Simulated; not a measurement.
# In6Cl2Ag2Bi4, r2SCAN: a self-consistent calculation at fixed positions

Program: an electronic-structure code (development build), plane waves with its own PAW datasets. The cell is a known structure type with other elements put in, then strained and with its atoms displaced. It was generated, and needn't be a real material.

## Input

Lengths are in Å, energies in eV and positions fractional. Keys for the starting density, mixing and convergence are left out.

```yaml
crystal:
  lattice:
    - [7.521082, 0.095454, 0.021817]
    - [0.049161, 3.981334, -0.110038]
    - [-2.541548, -0.321912, 10.658428]
  atoms:
    - { symbol: In, position: [0.042847, 0.223196, 0.135021] }
    - { symbol: In, position: [0.951937, 0.745302, 0.818729] }
    - { symbol: In, position: [0.178036, 0.267362, 0.672966] }
    - { symbol: In, position: [0.810556, 0.778741, 0.351142] }
    - { symbol: Cl, position: [0.598851, 0.281521, 0.915287] }
    - { symbol: Cl, position: [0.417482, 0.753911, 0.10279] }
    - { symbol: Ag, position: [0.05267, 0.227441, 0.426804] }
    - { symbol: Ag, position: [0.959626, 0.752557, 0.593452] }
    - { symbol: In, position: [0.701098, 0.247542, 0.604603] }
    - { symbol: In, position: [0.29557, 0.766788, 0.423362] }
    - { symbol: Bi, position: [0.540768, 0.221687, 0.348223] }
    - { symbol: Bi, position: [0.479213, 0.777361, 0.645849] }
    - { symbol: Bi, position: [0.199984, 0.260286, 0.926608] }
    - { symbol: Bi, position: [0.822929, 0.778454, 0.05077] }
kpoints:
  mp_grid: { grid: [3, 5, 2], shift: [0.5, 0.0, 0.5] }
magnetization:
  spin_polarized: false
scf:
  occupations: { method: fermi_dirac }
  lower_state_search: "off"
hamiltonian:
  pseudopotentials: { kind: paw }
  xc: r2scan
basis:
  ecutwfc: 500
```

## Result

- Free energy: -100683.9756 eV per cell, -7191.7125 eV per atom (its zero depends on the PAW datasets)
- Energy extrapolated to zero smearing: -100683.8578 eV per cell
- Valence electrons: 190
- k-points at the start of the run: 15
- Spin: not polarised

Electrons near each atom are the smooth valence density's integral over a sphere (radii in Å: In 1.40, Cl 1.28, Ag 1.40, Bi 1.40). The spheres may overlap, only waves up to 11 Å⁻¹ are summed, and the values aren't ionic charges.

| Atom | Electrons |
|---|---|
| In 1 | 11.68 |
| In 2 | 11.69 |
| In 3 | 11.71 |
| In 4 | 11.66 |
| Cl 5 | 6.25 |
| Cl 6 | 6.22 |
| Ag 7 | 18.34 |
| Ag 8 | 18.48 |
| In 9 | 11.71 |
| In 10 | 11.72 |
| Bi 11 | 13.01 |
| Bi 12 | 13.16 |
| Bi 13 | 12.97 |
| Bi 14 | 13.02 |

Long-wave Fourier components of the smooth valence density, as its integral over the cell times exp(-iG·r), in electrons:

| h k l | d, Å | Re | Im |
|---|---|---|---|
| 0 0 1 | 10.654 | -31.7 | 7.68 |
| 1 0 0 | 7.321 | 32.0 | 0.76 |
| 1 0 -1 | 6.802 | -5.72 | -4.56 |
| 1 0 1 | 5.478 | 3.38 | 4.70 |
| 0 0 2 | 5.327 | 21.7 | -3.10 |
| 1 0 -2 | 4.869 | 1.90 | 0.92 |
| 0 1 0 | 3.976 | 9.26 | 0.17 |
| 1 0 2 | 3.904 | 18.0 | -4.71 |
| 0 1 -1 | 3.794 | 3.40 | 2.86 |
| 2 0 -1 | 3.734 | -18.0 | 2.98 |
| 2 0 0 | 3.660 | 20.1 | -3.19 |
| 0 1 1 | 3.660 | -11.7 | -9.14 |
| 0 0 3 | 3.551 | 26.4 | -8.96 |
| 1 0 -3 | 3.527 | -10.7 | 19.6 |

This state isn't known to be the ground state.
